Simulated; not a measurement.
# Ag2Y2, r2SCANh: a self-consistent calculation at fixed positions

Program: an electronic-structure code (development build), plane waves with its own PAW datasets. The cell is strained, with displaced atoms. It was generated, and needn't be a real material.

## Input

Lengths are in Å, energies in eV and positions fractional. Keys for the starting density, mixing and convergence are left out.

```yaml
crystal:
  lattice:
    - [7.381211, -0.003509, 0.018675]
    - [-0.001754, 3.692674, 0.010156]
    - [0.009337, 0.010156, 3.685108]
  atoms:
    - { symbol: Ag, position: [0.990212, 0.992097, 0.992818] }
    - { symbol: Ag, position: [0.50618, 0.006252, 0.003817] }
    - { symbol: "Y", position: [0.245692, 0.504761, 0.483107] }
    - { symbol: "Y", position: [0.734161, 0.493107, 0.540063] }
kpoints:
  mp_grid: { grid: [2, 3, 3], shift: [0, 0, 0] }
magnetization:
  spin_polarized: false
scf:
  occupations: { method: fermi_dirac }
hamiltonian:
  pseudopotentials: { kind: paw }
  xc: r2scanh
basis:
  ecutwfc: 500
```

## Result

The hybrid ran on the mesh above. Its free energy and density were then corrected to a 3×5×5 mesh, by adding the change that an r2SCAN run showed between the two meshes.

- Free energy: -22927.6576 eV per cell, -5731.9144 eV per atom (its zero depends on the PAW datasets)
- Valence electrons: 60
- k-points at the start of the run: 10
- Spin: not polarised

Electrons near each atom are the smooth valence density's integral over a sphere (radii in Å: Ag 1.40, Y 1.40). The spheres may overlap, only waves up to 11 Å⁻¹ are summed, and the values aren't ionic charges.

| Atom | Electrons |
|---|---|
| Ag 1 | 18.11 |
| Ag 2 | 18.15 |
| Y 3 | 8.69 |
| Y 4 | 8.74 |

Long-wave Fourier components of the smooth valence density, as the integral over the cell of the density times exp(-iG·r), in electrons:

| h k l | d, Å | Re | Im |
|---|---|---|---|
| 1 0 0 | 7.381 | -0.71 | 1.74 |
| 0 1 0 | 3.693 | 16.1 | 0.06 |
| 2 0 0 | 3.691 | 16.1 | -0.97 |
| 0 0 1 | 3.685 | 16.4 | 1.23 |
| 1 -1 0 | 3.304 | 0.01 | 0.14 |
| 1 0 1 | 3.304 | -1.65 | 2.29 |
| 1 1 0 | 3.301 | 0.80 | 2.61 |
| 1 0 -1 | 3.290 | 2.38 | 0.73 |
| 0 1 1 | 2.616 | 31.1 | -0.21 |
| 2 0 1 | 2.614 | 30.9 | 1.21 |
| 2 -1 0 | 2.612 | 31.1 | 1.43 |
| 2 1 0 | 2.609 | 30.8 | 1.76 |
| 0 1 -1 | 2.601 | 30.8 | 0.54 |
| 2 0 -1 | 2.601 | 30.6 | 1.92 |

This state isn't known to be the ground state.
